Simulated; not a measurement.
# GdAg, ωPBEh: a self-consistent calculation at fixed positions

Program: an electronic-structure code (development build), plane waves with its own PAW datasets. The cell is a known structure type with other elements put in, at an estimated volume. It was generated, and needn't be a real material.

## Input

Lengths are in Å, energies in eV and positions fractional. Keys for the starting density, mixing and convergence are left out.

```yaml
crystal:
  lattice:
    - [3.621515, 0.0, 0.0]
    - [0.0, 3.621515, 0.0]
    - [0.0, 0.0, 2.990095]
  atoms:
    - { symbol: Gd, position: [0.0, 0.0, 0.0] }
    - { symbol: Ag, position: [0.5, 0.5, 0.5] }
kpoints:
  mp_grid: { grid: [3, 3, 4], shift: [0, 0, 0] }
magnetization:
  spin_polarized: false
scf:
  occupations: { method: fermi_dirac }
hamiltonian:
  pseudopotentials: { kind: paw }
  xc: wpbeh
basis:
  ecutwfc: 420
```

## Result

The hybrid ran on the mesh above. Its free energy and density were then corrected to a 5×5×6 mesh, by adding the change that a PBE run showed between the two meshes.

- Free energy: -16909.5808 eV per cell, -8454.7904 eV per atom (its zero depends on the PAW datasets)
- Valence electrons: 37
- Spin: not polarised

Electrons near each atom are the smooth valence density's integral over a sphere (radii in Å: Gd 1.40, Ag 1.40). The spheres may overlap, only waves up to 11 Å⁻¹ are summed, and the values aren't ionic charges.

| Atom | Electrons |
|---|---|
| Gd 1 | 16.15 |
| Ag 2 | 18.37 |

Long-wave Fourier components of the smooth valence density, as its integral over the cell times exp(-iG·r), in electrons:

| h k l | d, Å | Re | Im |
|---|---|---|---|
| 0 1 0 | 3.622 | -2.06 | 0.00 |
| 1 0 0 | 3.622 | -2.06 | 0.00 |
| 0 0 1 | 2.990 | -2.04 | 0.00 |
| 1 1 0 | 2.561 | 20.2 | 0.00 |
| 1 -1 0 | 2.561 | 20.2 | 0.00 |
| 0 1 1 | 2.306 | 18.1 | 0.00 |
| 0 1 -1 | 2.306 | 18.1 | 0.00 |
| 1 0 1 | 2.306 | 18.1 | 0.00 |
| 1 0 -1 | 2.306 | 18.1 | 0.00 |
| 1 1 1 | 1.945 | -1.50 | 0.00 |
| 1 1 -1 | 1.945 | -1.53 | 0.00 |
| 1 -1 1 | 1.945 | -1.52 | 0.00 |
| 1 -1 -1 | 1.945 | -1.52 | 0.00 |
| 0 2 0 | 1.811 | 12.8 | 0.00 |

A later search on this cell and these settings reached a lower state, so the state above isn't the ground state.
